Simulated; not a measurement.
# Cu2Br2, r2SCAN +U: a self-consistent calculation at fixed positions

Program: an electronic-structure code (development build), plane waves with its own PAW datasets. The cell matches entry 9008864 of the Crystallography Open Database, at 1.013 times its volume per atom.

## Input

Lengths are in Å, energies in eV and positions fractional. Keys for the starting density, mixing and convergence are left out.

```yaml
crystal:
  lattice:
    - [2.038484, 3.530755, 0.0]
    - [-2.038484, 3.530755, 0.0]
    - [0.0, 0.0, 6.687834]
  atoms:
    - { symbol: Cu, position: [0.33333, 0.33334, 0.0] }
    - { symbol: Cu, position: [0.66666, 0.66667, 0.5] }
    - { symbol: Br, position: [0.33333, 0.33334, 0.385] }
    - { symbol: Br, position: [0.66666, 0.66667, 0.885] }
kpoints:
  mp_grid: { grid: [5, 5, 3], shift: [0.0, 0.0, 0.5] }
magnetization:
  spin_polarized: true
  magnetic_field: 34.82
scf:
  occupations: { method: fermi_dirac, width: 0.0422 }
hamiltonian:
  pseudopotentials: { kind: paw }
  xc: r2scan
  hubbard:
    projectors: all-electron-ortho-atomic
    sites: [{ species: Cu, l: d, u_eff: 4.2 }]
basis:
  ecutwfc: 500
```

## Result

- Free energy: -18849.2126 eV per cell, -4712.3032 eV per atom (its zero depends on the PAW datasets)
- Energy extrapolated to zero smearing: -18849.2126 eV per cell
- Valence electrons: 52
- k-points at the start of the run: 10
- Spin: collinear, with every site's spin moment under 0.01 μB

Electrons near each atom are the smooth valence density's integral over a sphere (radii in Å: Cu 1.40, Br 1.40). The spheres may overlap, only waves up to 11 Å⁻¹ are summed, and the values aren't ionic charges.

| Atom | Electrons |
|---|---|
| Cu 1 | 18.37 |
| Cu 2 | 18.37 |
| Br 3 | 6.20 |
| Br 4 | 6.20 |

Long-wave Fourier components of the smooth valence density, as its integral over the cell times exp(-iG·r), in electrons:

| h k l | d, Å | Re | Im |
|---|---|---|---|
| 0 1 0 | 3.531 | -19.2 | 0.00 |
| 1 0 0 | 3.531 | -19.2 | 0.00 |
| 1 1 0 | 3.531 | -19.2 | 0.00 |
| 0 0 2 | 3.344 | 31.4 | 6.75 |
| 0 1 1 | 3.122 | -3.49 | -21.8 |
| 0 1 -1 | 3.122 | 3.49 | -21.8 |
| 1 0 1 | 3.122 | -3.49 | -21.8 |
| 1 0 -1 | 3.122 | 3.49 | -21.8 |
| 1 1 1 | 3.122 | 3.49 | 21.8 |
| 1 1 -1 | 3.122 | -3.49 | 21.8 |
| 0 1 2 | 2.428 | -13.4 | -1.70 |
| 0 1 -2 | 2.428 | -13.4 | 1.70 |
| 1 0 2 | 2.428 | -13.4 | -1.70 |
| 1 0 -2 | 2.428 | -13.4 | 1.70 |

This state isn't known to be the ground state.
